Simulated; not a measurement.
# Ru4O8N, a composed functional: a self-consistent calculation at fixed positions

Program: an electronic-structure code (development build), plane waves with its own PAW datasets. The cell is a crystal's, with a point defect. It was generated, and needn't be a real material.

## Input

Lengths are in Å, energies in eV and positions fractional. Keys for the starting density, mixing and convergence are left out.

```yaml
crystal:
  lattice:
    - [5.02757, 0.042184, 0.055128]
    - [0.042184, 4.988086, -0.023432]
    - [0.055128, -0.023432, 5.030277]
  atoms:
    - { symbol: Ru, position: [0.004006, 0.99488, 0.999207] }
    - { symbol: Ru, position: [0.503023, 0.002036, 0.495345] }
    - { symbol: Ru, position: [0.498163, 0.49814, 0.991965] }
    - { symbol: Ru, position: [0.998725, 0.506316, 0.500571] }
    - { symbol: O, position: [0.347762, 0.355895, 0.340646] }
    - { symbol: O, position: [0.151992, 0.652774, 0.860594] }
    - { symbol: O, position: [0.850285, 0.146112, 0.645331] }
    - { symbol: O, position: [0.64553, 0.846933, 0.148087] }
    - { symbol: O, position: [0.649307, 0.642554, 0.649546] }
    - { symbol: O, position: [0.851659, 0.350271, 0.155571] }
    - { symbol: O, position: [0.145893, 0.846793, 0.35511] }
    - { symbol: O, position: [0.350082, 0.155341, 0.851576] }
    - { symbol: "N", position: [0.54652, 0.439262, 0.498811] }
kpoints:
  mp_grid: { grid: [4, 4, 4], shift: [0.5, 0.0, 0.0] }
magnetization:
  spin_polarized: false
scf:
  occupations: { method: fermi_dirac, width: 0.0841 }
  lower_state_search: "off"
hamiltonian:
  pseudopotentials: { kind: paw }
  xc: { exchange: { rpw86: 0.39, b88: 0.61 }, correlation: pbesol }
total_charge: 2
basis:
  ecutwfc: 420
```

## Result

- Free energy: -28626.4162 eV per cell, -2202.0320 eV per atom (its zero depends on the PAW datasets)
- Energy extrapolated to zero smearing: -28626.3085 eV per cell
- Valence electrons: 115
- k-points at the start of the run: 32
- Spin: not polarised

Electrons near each atom are the smooth valence density's integral over a sphere (radii in Å: Ru 1.40, O 0.95, N 1.02). The spheres may overlap, only waves up to 11 Å⁻¹ are summed, and the values aren't ionic charges.

| Atom | Electrons |
|---|---|
| Ru 1 | 15.07 |
| Ru 2 | 15.16 |
| Ru 3 | 15.27 |
| Ru 4 | 15.24 |
| O 5 | 5.87 |
| O 6 | 5.59 |
| O 7 | 5.54 |
| O 8 | 5.57 |
| O 9 | 5.86 |
| O 10 | 5.55 |
| O 11 | 5.56 |
| O 12 | 5.58 |
| N 13 | 5.46 |

Long-wave Fourier components of the smooth valence density, as its integral over the cell times exp(-iG·r), in electrons:

| h k l | d, Å | Re | Im |
|---|---|---|---|
| 0 0 1 | 5.029 | -3.78 | -0.14 |
| 1 0 0 | 5.026 | -3.75 | 0.98 |
| 0 1 0 | 4.987 | -4.16 | -0.87 |
| 1 0 1 | 3.595 | 2.88 | -2.71 |
| 1 1 0 | 3.571 | 3.94 | 1.51 |
| 0 1 -1 | 3.558 | 2.67 | 1.80 |
| 0 1 1 | 3.524 | 3.09 | 0.99 |
| 1 0 -1 | 3.517 | 2.64 | -2.03 |
| 1 -1 0 | 3.510 | 2.55 | -3.19 |
| 1 1 1 | 2.924 | 26.3 | 0.62 |
| 1 -1 1 | 2.909 | 28.1 | 2.98 |
| 1 1 -1 | 2.900 | 26.3 | -1.22 |
| 1 -1 -1 | 2.849 | 26.8 | 0.84 |
| 0 0 2 | 2.515 | 25.3 | 1.37 |

This state isn't known to be the ground state.
